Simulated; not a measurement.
# CF6Fe, r2SCAN +U: a self-consistent calculation at fixed positions

Program: an electronic-structure code (development build), plane waves with its own PAW datasets. The cell is a known structure type with other elements put in, at an estimated volume. It was generated, and needn't be a real material.

## Input

Lengths are in Å, energies in eV and positions fractional. Keys for the starting density, mixing and convergence are left out.

```yaml
crystal:
  lattice:
    - [2.38045933, 4.12307369, 0.0]
    - [-2.38045933, 4.12307369, 0.0]
    - [0.0, -2.74871345, 4.31011133]
  atoms:
    - { symbol: C, position: [0.5, 0.5, 0.5] }
    - { symbol: F, position: [0.239, 0.619, 0.76] }
    - { symbol: F, position: [0.902, 0.239, 0.76] }
    - { symbol: F, position: [0.619, 0.902, 0.76] }
    - { symbol: F, position: [0.761, 0.381, 0.24] }
    - { symbol: F, position: [0.098, 0.761, 0.24] }
    - { symbol: F, position: [0.381, 0.098, 0.24] }
    - { symbol: Fe, position: [0.0, 0.0, 0.0] }
kpoints:
  mp_grid: { grid: [5, 5, 4], shift: [0.0, 0.0, 0.5] }
magnetization:
  spin_polarized: true
scf:
  occupations: { method: gaussian, width: 0.1919 }
hamiltonian:
  pseudopotentials: { kind: paw }
  xc: r2scan
  hubbard: { projectors: atomic, sites: [{ species: Fe, l: d, u_eff: 4.67 }] }
total_charge: -1
basis:
  ecutwfc: 500
```

## Result

- Free energy: -9581.3756 eV per cell, -1197.6719 eV per atom (its zero depends on the PAW datasets)
- Energy extrapolated to zero smearing: -9581.3756 eV per cell
- Valence electrons: 63
- k-points at the start of the run: 50
- Spin: collinear
- Total spin moment of the cell: about 5.0 μB

Electrons near each atom are the smooth valence density's integral over a sphere (radii in Å: C 1.06, F 0.96, Fe 1.40). The spheres may overlap, only waves up to 11 Å⁻¹ are summed, and the values aren't ionic charges. The spin moments are the program's own, from other spheres that don't overlap.

| Atom | Electrons | Spin moment, μB |
|---|---|---|
| C 1 | 2.92 | 0.09 |
| F 2 | 6.79 | 0.09 |
| F 3 | 6.79 | 0.09 |
| F 4 | 6.79 | 0.09 |
| F 5 | 6.79 | 0.09 |
| F 6 | 6.79 | 0.09 |
| F 7 | 6.79 | 0.09 |
| Fe 8 | 17.67 | 3.90 |

Eigenvalues of the Hubbard occupation matrices (spin up; spin down):

- Fe 8 3d: 0.98 0.98 0.99 0.99 0.99; 0.14 0.14 0.14 0.35 0.35

Long-wave Fourier components of the smooth valence density, as its integral over the cell times exp(-iG·r), in electrons:

| h k l | d, Å | Re | Im |
|---|---|---|---|
| 0 0 1 | 4.310 | 12.6 | 0.00 |
| 1 0 0 | 3.928 | 11.9 | 0.00 |
| 1 1 -1 | 3.928 | 11.9 | 0.00 |
| 0 1 0 | 3.928 | 11.9 | 0.00 |
| 1 0 -1 | 3.476 | 17.2 | 0.00 |
| 1 1 0 | 3.476 | 17.2 | 0.00 |
| 0 1 -1 | 3.476 | 17.2 | 0.00 |
| 0 1 1 | 2.544 | 9.10 | 0.00 |
| 1 0 1 | 2.544 | 9.10 | 0.00 |
| 1 1 -2 | 2.544 | 9.10 | 0.00 |
| 2 1 -1 | 2.381 | -2.69 | 0.00 |
| 1 -1 0 | 2.381 | -2.69 | 0.00 |
| 1 2 -1 | 2.381 | -2.69 | 0.00 |
| 0 1 -2 | 2.191 | 6.79 | 0.00 |

This state isn't known to be the ground state.
